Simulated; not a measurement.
# Au2Pr2, PBE +U: a self-consistent calculation at fixed positions

Program: an electronic-structure code (development build), plane waves with its own PAW datasets. The cell matches entry 1510275 of the Crystallography Open Database, at 0.963 times its volume per atom.

## Input

Lengths are in Å, energies in eV and positions fractional. Keys for the starting density, mixing and convergence are left out.

```yaml
crystal:
  lattice:
    - [3.63368585, 0.0, 3.63368585]
    - [0.0, 3.63368585, 0.0]
    - [3.63368585, 0.0, -3.63368585]
  atoms:
    - { symbol: Au, position: [0.0, 0.0, 0.0] }
    - { symbol: Au, position: [0.5, 0.0, 0.5] }
    - { symbol: Pr, position: [0.0, 0.5, 0.5], spin: 2.0 }
    - { symbol: Pr, position: [0.5, 0.5, 0.0], spin: 2.0 }
kpoints:
  mp_grid: { grid: [4, 5, 4], shift: [0.0, 0.5, 0.0] }
magnetization:
  spin_polarized: true
scf:
  occupations: { method: cold, width: 0.0157 }
hamiltonian:
  pseudopotentials: { kind: paw }
  xc: pbe
  hubbard:
    projectors: all-electron-ortho-atomic
    sites: [{ species: Pr, l: f, u_eff: 7.23 }]
basis:
  ecutwfc: 420
```

## Result

- Free energy: -40169.1706 eV per cell, -10042.2927 eV per atom (its zero depends on the PAW datasets)
- Energy extrapolated to zero smearing: -40169.1708 eV per cell
- Valence electrons: 64
- k-points at the start of the run: 42 (the crystal's symmetry wasn't imposed)
- Spin: collinear
- Total spin moment of the cell: about 4.8 μB

Electrons near each atom are the smooth valence density's integral over a sphere (radii in Å: Au 1.40, Pr 1.40). The spheres may overlap, only waves up to 11 Å⁻¹ are summed, and the values aren't ionic charges. The spin moments are the program's own, from other spheres that don't overlap.

| Atom | Electrons | Spin moment, μB |
|---|---|---|
| Au 1 | 17.92 | 0.03 |
| Au 2 | 17.92 | 0.03 |
| Pr 3 | 10.43 | 2.14 |
| Pr 4 | 10.43 | 2.14 |

Long-wave Fourier components of the smooth valence density, as its integral over the cell times exp(-iG·r), in electrons:

| h k l | d, Å | Re | Im |
|---|---|---|---|
| 0 1 0 | 3.634 | 13.1 | 0.00 |
| 1 0 1 | 3.634 | 13.1 | 0.00 |
| 1 0 -1 | 3.634 | 13.1 | 0.00 |
| 0 0 2 | 2.569 | 28.6 | 0.00 |
| 1 1 1 | 2.569 | 28.6 | 0.00 |
| 1 1 -1 | 2.569 | 28.6 | 0.00 |
| 1 -1 1 | 2.569 | 28.6 | 0.00 |
| 1 -1 -1 | 2.569 | 28.6 | 0.00 |
| 2 0 0 | 2.569 | 28.6 | 0.00 |
| 0 1 2 | 2.098 | 9.47 | 0.00 |
| 0 1 -2 | 2.098 | 9.47 | 0.00 |
| 2 1 0 | 2.098 | 9.47 | 0.00 |
| 2 -1 0 | 2.098 | 9.47 | 0.00 |
| 0 2 0 | 1.817 | 15.3 | 0.00 |

This state isn't known to be the ground state. An open f shell has many self-consistent states, and a run often ends in a higher one.
